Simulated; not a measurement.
# O2Y2S, PBE: a self-consistent calculation at fixed positions

Program: an electronic-structure code (development build), plane waves with its own PAW datasets. The cell is a known structure type with other elements put in, then strained and with its atoms displaced. It was generated, and needn't be a real material.

## Input

Lengths are in Å, energies in eV and positions fractional. Keys for the starting density, mixing and convergence are left out.

```yaml
crystal:
  lattice:
    - [1.84012, 3.187097, -0.021319]
    - [-1.826307, 3.179122, -0.000941]
    - [-0.035172, -0.022182, 6.412685]
  atoms:
    - { symbol: O, position: [0.687484, 0.663322, 0.630366] }
    - { symbol: O, position: [0.302793, 0.35865, 0.369618] }
    - { symbol: "Y", position: [0.668529, 0.671169, 0.285411] }
    - { symbol: "Y", position: [0.3341, 0.333928, 0.729582] }
    - { symbol: S, position: [0.019023, 0.996339, 0.002547] }
kpoints:
  mp_grid: { grid: [6, 6, 3], shift: [0.0, 0.5, 0.0] }
magnetization:
  spin_polarized: false
scf:
  occupations: { method: fermi_dirac }
  lower_state_search: "off"
hamiltonian:
  pseudopotentials: { kind: paw }
  xc: pbe
basis:
  ecutwfc: 420
```

## Result

- Free energy: -9744.8431 eV per cell, -1948.9686 eV per atom (its zero depends on the PAW datasets)
- Energy extrapolated to zero smearing: -9744.8431 eV per cell
- Valence electrons: 40
- k-points at the start of the run: 54
- Spin: not polarised

Electrons near each atom are the smooth valence density's integral over a sphere (radii in Å: O 0.95, Y 1.40, S 1.32). The spheres may overlap, only waves up to 11 Å⁻¹ are summed, and the values aren't ionic charges.

| Atom | Electrons |
|---|---|
| O 1 | 5.79 |
| O 2 | 5.79 |
| Y 3 | 9.22 |
| Y 4 | 9.14 |
| S 5 | 5.57 |

Long-wave Fourier components of the smooth valence density, as the integral over the cell of the density times exp(-iG·r), in electrons:

| h k l | d, Å | Re | Im |
|---|---|---|---|
| 0 0 1 | 6.412 | -5.80 | 0.06 |
| 0 0 2 | 3.206 | -8.26 | 0.92 |
| 1 1 0 | 3.183 | -8.20 | 0.05 |
| 1 0 0 | 3.183 | -6.06 | -0.42 |
| 0 1 0 | 3.171 | -8.04 | 0.55 |
| 1 0 -1 | 2.866 | 3.08 | -0.32 |
| 1 1 -1 | 2.859 | 9.93 | 0.07 |
| 0 1 1 | 2.849 | 10.1 | -0.45 |
| 1 1 1 | 2.843 | 3.73 | -0.07 |
| 1 0 1 | 2.836 | 7.88 | -0.96 |
| 0 1 -1 | 2.836 | 3.55 | -0.76 |
| 1 0 -2 | 2.274 | 0.36 | 0.14 |
| 1 1 -2 | 2.267 | 8.89 | -0.23 |
| 0 1 2 | 2.261 | 8.58 | -0.56 |

This state isn't known to be the ground state.
